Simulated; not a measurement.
# SbGaO4, r2SCAN: a self-consistent calculation at fixed positions

Program: an electronic-structure code (development build), plane waves with its own PAW datasets. The cell is a known structure type with other elements put in, at an estimated volume. It was generated, and needn't be a real material.

## Input

Lengths are in Å, energies in eV and positions fractional. Keys for the starting density, mixing and convergence are left out.

```yaml
crystal:
  lattice:
    - [0.0, 4.913113, 0.0]
    - [4.913113, 0.0, 0.0]
    - [2.456556, 2.456556, -3.765359]
  atoms:
    - { symbol: Sb, position: [0.0, 0.0, 0.0] }
    - { symbol: Ga, position: [0.75, 0.25, 0.5] }
    - { symbol: O, position: [0.391, 0.269, 0.738] }
    - { symbol: O, position: [0.731, 0.129, 0.262] }
    - { symbol: O, position: [0.871, 0.993, 0.738] }
    - { symbol: O, position: [0.007, 0.609, 0.262] }
kpoints:
  mp_grid: { grid: [5, 5, 5], shift: [0.0, 0.0, 0.5] }
magnetization:
  spin_polarized: false
scf:
  occupations: { method: cold, width: 0.0232 }
  lower_state_search: "off"
hamiltonian:
  pseudopotentials: { kind: paw }
  xc: r2scan
basis:
  ecutwfc: 500
```

## Result

- Free energy: -12558.7668 eV per cell, -2093.1278 eV per atom (its zero depends on the PAW datasets)
- Energy extrapolated to zero smearing: -12558.7668 eV per cell
- Valence electrons: 52
- k-points at the start of the run: 21
- Spin: not polarised

Electrons near each atom are the smooth valence density's integral over a sphere (radii in Å: Sb 1.40, Ga 1.40, O 0.95). The spheres may overlap, only waves up to 11 Å⁻¹ are summed, and the values aren't ionic charges.

| Atom | Electrons |
|---|---|
| Sb 1 | 15.33 |
| Ga 2 | 16.13 |
| O 3 | 6.06 |
| O 4 | 6.06 |
| O 5 | 6.06 |
| O 6 | 6.06 |

Long-wave Fourier components of the smooth valence density, as the integral over the cell of the density times exp(-iG·r), in electrons:

| h k l | d, Å | Re | Im |
|---|---|---|---|
| 1 0 0 | 4.115 | 14.8 | 15.7 |
| 0 1 0 | 4.115 | 14.8 | -15.7 |
| 0 1 1 | 4.115 | 14.8 | 15.7 |
| 1 0 1 | 4.115 | 14.8 | -15.7 |
| 0 0 1 | 3.765 | -1.34 | 0.00 |
| 1 1 1 | 3.474 | -0.77 | 0.00 |
| 1 -1 0 | 3.474 | -0.77 | 0.00 |
| 1 1 0 | 2.553 | 15.9 | 12.5 |
| 1 -1 -1 | 2.553 | 15.9 | -12.5 |
| 1 1 2 | 2.553 | 15.9 | -12.5 |
| 1 -1 1 | 2.553 | 15.9 | 12.5 |
| 0 2 1 | 2.457 | 6.46 | 0.00 |
| 2 0 1 | 2.457 | 6.46 | 0.00 |
| 0 1 2 | 2.235 | 3.45 | -4.37 |

This state isn't known to be the ground state.
